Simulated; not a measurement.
# Sb2Cd2Br2S4, PBE: a self-consistent calculation at fixed positions

Program: an electronic-structure code (development build), plane waves with its own PAW datasets. The cell is strained, with displaced atoms. It was generated, and needn't be a real material.

## Input

Lengths are in Å, energies in eV and positions fractional. Keys for the starting density, mixing and convergence are left out.

```yaml
crystal:
  lattice:
    - [0.020066, 4.041547, 0.026849]
    - [6.282918, -1.987752, -0.112133]
    - [0.329444, -0.065019, -9.556532]
  atoms:
    - { symbol: Sb, position: [0.27461, 0.577113, 0.310446] }
    - { symbol: Sb, position: [0.719241, 0.43348, 0.681777] }
    - { symbol: Cd, position: [0.986369, 0.002782, 0.010538] }
    - { symbol: Cd, position: [0.009854, 0.002259, 0.499739] }
    - { symbol: Br, position: [0.368065, 0.730046, 0.922662] }
    - { symbol: Br, position: [0.617716, 0.262914, 0.07551] }
    - { symbol: S, position: [0.353038, 0.710002, 0.54262] }
    - { symbol: S, position: [0.644996, 0.285327, 0.446964] }
    - { symbol: S, position: [0.916604, 0.832725, 0.25682] }
    - { symbol: S, position: [0.086322, 0.173475, 0.736647] }
kpoints:
  mp_grid: { grid: [5, 3, 2], shift: [0.5, 0.5, 0.5] }
magnetization:
  spin_polarized: false
scf:
  occupations: { method: fermi_dirac }
  lower_state_search: "off"
hamiltonian:
  pseudopotentials: { kind: paw }
  xc: pbe
basis:
  ecutwfc: 420
```

## Result

- Free energy: -38657.3719 eV per cell, -3865.7372 eV per atom (its zero depends on the PAW datasets)
- Energy extrapolated to zero smearing: -38657.3718 eV per cell
- Valence electrons: 108
- k-points at the start of the run: 15
- Spin: not polarised

Electrons near each atom are the smooth valence density's integral over a sphere (radii in Å: Sb 1.40, Cd 1.40, Br 1.40, S 1.32). The spheres may overlap, only waves up to 11 Å⁻¹ are summed, and the values aren't ionic charges.

| Atom | Electrons |
|---|---|
| Sb 1 | 12.96 |
| Sb 2 | 12.92 |
| Cd 3 | 18.67 |
| Cd 4 | 18.70 |
| Br 5 | 6.07 |
| Br 6 | 6.10 |
| S 7 | 5.37 |
| S 8 | 5.33 |
| S 9 | 5.36 |
| S 10 | 5.31 |

Long-wave Fourier components of the smooth valence density, as the integral over the cell of the density times exp(-iG·r), in electrons:

| h k l | d, Å | Re | Im |
|---|---|---|---|
| 0 0 1 | 9.550 | -10.8 | -1.84 |
| 0 1 0 | 6.285 | 14.0 | 0.05 |
| 0 1 1 | 5.376 | 19.6 | -1.53 |
| 0 1 -1 | 5.133 | -0.85 | 1.49 |
| 0 0 2 | 4.775 | 21.5 | -2.73 |
| 0 1 2 | 3.898 | 28.2 | -2.50 |
| 1 0 0 | 3.859 | 23.1 | -0.07 |
| 1 -1 0 | 3.835 | 21.5 | 0.54 |
| 0 1 -2 | 3.713 | 47.5 | 0.39 |
| 1 -1 -1 | 3.594 | -8.53 | 2.52 |
| 1 0 1 | 3.581 | -10.4 | 0.59 |
| 1 0 -1 | 3.575 | 10.6 | 2.86 |
| 1 -1 1 | 3.524 | 11.4 | 2.47 |
| 0 0 3 | 3.183 | 15.2 | -1.82 |

This state isn't known to be the ground state.
